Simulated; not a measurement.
# Rb3HS3, a composed functional: a self-consistent calculation at fixed positions

Program: an electronic-structure code (development build), plane waves with its own PAW datasets. The cell is a known structure type with other elements put in, then strained and with its atoms displaced. It was generated, and needn't be a real material.

## Input

Lengths are in Å, energies in eV and positions fractional. Keys for the starting density, mixing and convergence are left out.

```yaml
crystal:
  lattice:
    - [6.143939, 0.086443, 0.117105]
    - [-1.596945, 5.823202, -0.122258]
    - [-1.60703, -2.307862, 5.776601]
  atoms:
    - { symbol: Rb, position: [0.025646, 0.023547, 0.585175] }
    - { symbol: Rb, position: [0.594084, 0.978518, 0.977333] }
    - { symbol: Rb, position: [0.022263, 0.631972, 0.994762] }
    - { symbol: H, position: [0.467642, 0.447099, 0.425918] }
    - { symbol: S, position: [0.45779, 0.448307, 0.083156] }
    - { symbol: S, position: [0.05083, 0.372512, 0.385975] }
    - { symbol: S, position: [0.43639, 0.0749, 0.464194] }
kpoints:
  mp_grid: { grid: [2, 2, 2], shift: [0, 0, 0] }
magnetization:
  spin_polarized: false
scf:
  occupations: { method: methfessel_paxton, width: 0.0114 }
hamiltonian:
  pseudopotentials: { kind: paw }
  xc: { preset: r2scan0, exx: 0.386 }
basis:
  ecutwfc: 500
```

## Result

The hybrid ran on the mesh above. Its free energy and density were then corrected to a 3×4×3 mesh, by adding the change that an r2SCAN run showed between the two meshes.

- Free energy: -12564.8051 eV per cell, -1794.9722 eV per atom (its zero depends on the PAW datasets)
- Valence electrons: 46
- k-points at the start of the run: 8
- Spin: not polarised

Electrons near each atom are the smooth valence density's integral over a sphere (radii in Å: Rb 1.40, H 0.66, S 1.32). The spheres may overlap, only waves up to 11 Å⁻¹ are summed, and the values aren't ionic charges.

| Atom | Electrons |
|---|---|
| Rb 1 | 7.55 |
| Rb 2 | 7.48 |
| Rb 3 | 7.47 |
| H 4 | 0.38 |
| S 5 | 5.12 |
| S 6 | 5.01 |
| S 7 | 5.05 |

Long-wave Fourier components of the smooth valence density, as its integral over the cell times exp(-iG·r), in electrons:

| h k l | d, Å | Re | Im |
|---|---|---|---|
| 0 0 1 | 5.770 | 2.92 | -2.59 |
| 1 0 0 | 5.597 | 2.29 | -3.20 |
| 0 1 0 | 5.405 | 4.35 | -2.63 |
| 0 1 -1 | 5.010 | -5.24 | 2.14 |
| 1 0 -1 | 4.940 | -4.94 | 2.07 |
| 1 -1 0 | 4.813 | -2.90 | 0.31 |
| 1 -1 1 | 3.786 | -5.40 | 1.76 |
| 1 1 -1 | 3.682 | -4.52 | 7.47 |
| 1 -1 -1 | 3.611 | -7.26 | -1.05 |
| 1 0 1 | 3.472 | -6.55 | 6.62 |
| 0 1 1 | 3.357 | -7.99 | 12.5 |
| 1 1 0 | 3.350 | -5.07 | 5.32 |
| 0 1 -2 | 3.078 | 2.70 | 3.20 |
| 1 0 -2 | 3.013 | 0.00 | 1.20 |

This state isn't known to be the ground state.
